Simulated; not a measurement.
# Eu2As2Mn2F2, a composed functional: a self-consistent calculation at fixed positions

Program: an electronic-structure code (development build), plane waves with its own PAW datasets. The cell is a slab in vacuum. It was generated, and needn't be a real material.

## Input

Lengths are in Å, energies in eV and positions fractional. Keys for the starting density, mixing and convergence are left out.

```yaml
crystal:
  lattice:
    - [4.185397, 0.0, 0.0]
    - [-0.127084, -9.409106, 0.0]
    - [0.0, 0.0, 15.149307]
  atoms:
    - { symbol: Eu, position: [0.518507, 0.360732, 0.216108], spin: 7.0 }
    - { symbol: Eu, position: [0.019979, 0.653979, 0.084819], spin: 7.0 }
    - { symbol: As, position: [0.941682, 0.174515, 0.067157] }
    - { symbol: As, position: [0.535892, 0.824237, 0.214452] }
    - { symbol: Mn, position: [0.973333, 0.98318, 0.185273], spin: 4.5 }
    - { symbol: Mn, position: [0.517126, 0.004173, 0.066674], spin: 4.5 }
    - { symbol: F, position: [0.437501, 0.508037, 0.079693] }
    - { symbol: F, position: [0.061166, 0.518183, 0.222239] }
kpoints:
  mp_grid: { grid: [4, 2, 1], shift: [0.0, 0.5, 0.0] }
magnetization:
  spin_polarized: true
scf:
  occupations: { method: fermi_dirac }
hamiltonian:
  pseudopotentials: { kind: paw }
  xc: { exchange: r2scan, correlation: pbe }
basis:
  ecutwfc: 500
```

## Result

- Free energy: -36717.3606 eV per cell, -4589.6701 eV per atom (its zero depends on the PAW datasets)
- Energy extrapolated to zero smearing: -36717.3088 eV per cell
- Valence electrons: 108
- k-points at the start of the run: 4
- Spin: collinear
- Total spin moment of the cell: about 14.1 μB

Electrons near each atom are the smooth valence density's integral over a sphere (radii in Å: Eu 1.40, As 1.40, Mn 1.40, F 0.96). The spheres may overlap, only waves up to 11 Å⁻¹ are summed, and the values aren't ionic charges. The spin moments are the program's own, from other spheres that don't overlap.

| Atom | Electrons | Spin moment, μB |
|---|---|---|
| Eu 1 | 14.73 | 6.75 |
| Eu 2 | 14.78 | 6.58 |
| As 3 | 14.11 | -0.05 |
| As 4 | 14.07 | -0.01 |
| Mn 5 | 14.08 | -4.00 |
| Mn 6 | 13.97 | 4.03 |
| F 7 | 6.76 | -0.02 |
| F 8 | 6.73 | -0.02 |

Long-wave Fourier components of the smooth valence density, as its integral over the cell times exp(-iG·r), in electrons:

| h k l | d, Å | Re | Im |
|---|---|---|---|
| 0 0 1 | 15.149 | 61.1 | -74.7 |
| 0 1 0 | 9.409 | 9.04 | 3.23 |
| 0 1 1 | 7.993 | 13.5 | -3.53 |
| 0 1 -1 | 7.993 | 4.41 | 3.55 |
| 0 0 2 | 7.575 | -12.8 | -64.9 |
| 0 1 2 | 5.900 | 8.64 | -13.5 |
| 0 1 -2 | 5.900 | 2.24 | 2.73 |
| 0 0 3 | 5.050 | -23.7 | -13.7 |
| 0 2 0 | 4.705 | 15.7 | 0.39 |
| 0 2 1 | 4.493 | 22.1 | -25.4 |
| 0 2 -1 | 4.493 | -2.04 | -4.22 |
| 0 1 3 | 4.449 | -3.78 | -13.5 |
| 0 1 -3 | 4.449 | 0.17 | 0.77 |
| 1 0 0 | 4.185 | -0.55 | 5.49 |

This state isn't known to be the ground state.
